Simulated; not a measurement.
# Zn2Fe4, PBE with spin-orbit coupling: a self-consistent calculation at fixed positions

Program: an electronic-structure code (development build), plane waves with its own PAW datasets. The cell is a known structure type with other elements put in, then strained and with its atoms displaced. It was generated, and needn't be a real material.

## Input

Lengths are in Å, energies in eV and positions fractional. Keys for the starting density, mixing and convergence are left out.

```yaml
crystal:
  lattice:
    - [-0.01383, 3.372943, 3.383098]
    - [3.361762, -0.031316, 3.400584]
    - [3.35707, 3.385738, -0.026625]
  atoms:
    - { symbol: Zn, position: [0.992847, 0.004561, 0.997102] }
    - { symbol: Zn, position: [0.255024, 0.264217, 0.249017] }
    - { symbol: Fe, position: [0.625191, 0.642794, 0.617073], spin: 4, spin_axis: [0.70408, 0.7101, -0.00558] }
    - { symbol: Fe, position: [0.098992, 0.617605, 0.647633], spin: 4, spin_axis: [0.70408, 0.7101, -0.00558] }
    - { symbol: Fe, position: [0.616681, 0.635924, 0.11013], spin: 4, spin_axis: [0.70408, 0.7101, -0.00558] }
    - { symbol: Fe, position: [0.637039, 0.115006, 0.626617], spin: 4, spin_axis: [0.70408, 0.7101, -0.00558] }
kpoints:
  mp_grid: { grid: [5, 5, 5], shift: [0.0, 0.5, 0.5] }
magnetization:
  noncollinear: true
  spin_orbit: true
scf:
  occupations: { method: cold, width: 0.0224 }
hamiltonian:
  pseudopotentials: { kind: paw_fr }
  xc: pbe
basis:
  ecutwfc: 420
```

## Result

- Free energy: -24559.6746 eV per cell, -4093.2791 eV per atom (its zero depends on the PAW datasets)
- Energy extrapolated to zero smearing: -24559.6745 eV per cell
- Valence electrons: 88
- k-points at the start of the run: 125
- Spin: spinor wavefunctions
- Total spin moment of the cell: about (-1.0, 7.5, -1.8) μB

Electrons near each atom are the smooth valence density's integral over a sphere (radii in Å: Zn 1.40, Fe 1.40). The spheres may overlap, only waves up to 11 Å⁻¹ are summed, and the values aren't ionic charges. The spin moments are the program's own, under a smooth weight round each atom that overlaps its neighbours', so an atom can show some of a neighbour's spin and they needn't add up to the total.

| Atom | Electrons | Spin moment (x, y, z), μB |
|---|---|---|
| Zn 1 | 11.32 | 0.01, -0.05, 0.01 |
| Zn 2 | 11.29 | 0.01, -0.06, 0.01 |
| Fe 3 | 16.06 | -0.24, 1.87, -0.46 |
| Fe 4 | 16.06 | -0.24, 1.90, -0.46 |
| Fe 5 | 16.03 | -0.25, 1.91, -0.46 |
| Fe 6 | 16.01 | -0.25, 1.92, -0.46 |

Long-wave Fourier components of the smooth valence density, as its integral over the cell times exp(-iG·r), in electrons:

| h k l | d, Å | Re | Im |
|---|---|---|---|
| 0 1 0 | 3.933 | -7.81 | 10.3 |
| 0 0 1 | 3.926 | -6.90 | 10.8 |
| 1 0 0 | 3.907 | -7.48 | 11.1 |
| 1 1 1 | 3.885 | -5.97 | -10.2 |
| 1 1 0 | 3.405 | -3.94 | 1.04 |
| 1 0 1 | 3.395 | -2.53 | 0.72 |
| 0 1 1 | 3.366 | -2.86 | 0.71 |
| 0 1 -1 | 2.420 | 14.6 | 0.09 |
| 1 0 -1 | 2.397 | 15.1 | -3.77 |
| 1 -1 0 | 2.397 | 14.7 | 3.42 |
| 1 2 1 | 2.391 | 14.6 | 1.07 |
| 2 1 1 | 2.389 | 14.7 | -1.80 |
| 1 1 2 | 2.384 | 14.7 | -2.98 |
| 1 1 -1 | 2.058 | 19.9 | -15.8 |

This state isn't known to be the ground state.
